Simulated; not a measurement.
# Os2Si2Th, PBE with spin-orbit coupling: a self-consistent calculation at fixed positions

Program: an electronic-structure code (development build), plane waves with its own PAW datasets. The cell is a crystal's, with a point defect. It was generated, and needn't be a real material.

## Input

Lengths are in Å, energies in eV and positions fractional. Keys for the starting density, mixing and convergence are left out.

```yaml
crystal:
  lattice:
    - [0.008705, 4.112413, -0.051912]
    - [4.086447, 0.008705, 0.014877]
    - [2.030159, 2.121334, -4.887615]
  atoms:
    - { symbol: Os, position: [0.339289, 0.352779, 0.237949], spin: 2, spin_axis: [0.35606, 0.37205, -0.85721] }
    - { symbol: Si, position: [0.629457, 0.653007, 0.795303] }
    - { symbol: Th, position: [0.997596, 0.992631, 0.970103] }
    - { symbol: Os, position: [0.756702, 0.152716, 0.508048], spin: 2, spin_axis: [0.35606, 0.37205, -0.85721] }
    - { symbol: Si, position: [0.286274, 0.705917, 0.508755] }
kpoints:
  mp_grid: { grid: [5, 5, 4], shift: [0.0, 0.0, 0.5] }
magnetization:
  noncollinear: true
  spin_orbit: true
scf:
  occupations: { method: fermi_dirac }
hamiltonian:
  pseudopotentials: { kind: paw_fr }
  xc: pbe
basis:
  ecutwfc: 420
```

## Result

- Free energy: -37405.3401 eV per cell, -7481.0680 eV per atom (its zero depends on the PAW datasets)
- Energy extrapolated to zero smearing: -37405.2866 eV per cell
- Valence electrons: 52
- k-points at the start of the run: 100
- Spin: spinor wavefunctions, with every site's spin moment under 0.01 μB

Electrons near each atom are the smooth valence density's integral over a sphere (radii in Å: Os 1.40, Si 1.40, Th 1.40). The spheres may overlap, only waves up to 11 Å⁻¹ are summed, and the values aren't ionic charges.

| Atom | Electrons |
|---|---|
| Os 1 | 15.56 |
| Si 2 | 4.89 |
| Th 3 | 8.73 |
| Os 4 | 15.59 |
| Si 5 | 3.80 |

Long-wave Fourier components of the smooth valence density, as its integral over the cell times exp(-iG·r), in electrons:

| h k l | d, Å | Re | Im |
|---|---|---|---|
| 0 0 1 | 4.868 | -6.00 | -8.07 |
| 1 0 1 | 3.822 | -6.46 | -3.82 |
| 0 1 0 | 3.778 | 3.87 | -14.4 |
| 0 1 1 | 3.758 | -11.1 | 14.4 |
| 1 0 0 | 3.754 | -1.43 | 1.37 |
| 1 1 1 | 2.905 | 3.67 | -0.33 |
| 1 -1 0 | 2.892 | 5.43 | 6.75 |
| 1 0 2 | 2.579 | 6.50 | 14.4 |
| 0 1 -1 | 2.550 | 4.06 | 0.40 |
| 0 1 2 | 2.532 | 9.33 | 1.04 |
| 1 0 -1 | 2.517 | 8.86 | -11.2 |
| 1 -1 1 | 2.512 | 9.70 | -11.4 |
| 1 1 2 | 2.508 | 13.4 | -1.68 |
| 1 1 0 | 2.481 | 6.25 | 10.4 |

This state isn't known to be the ground state.
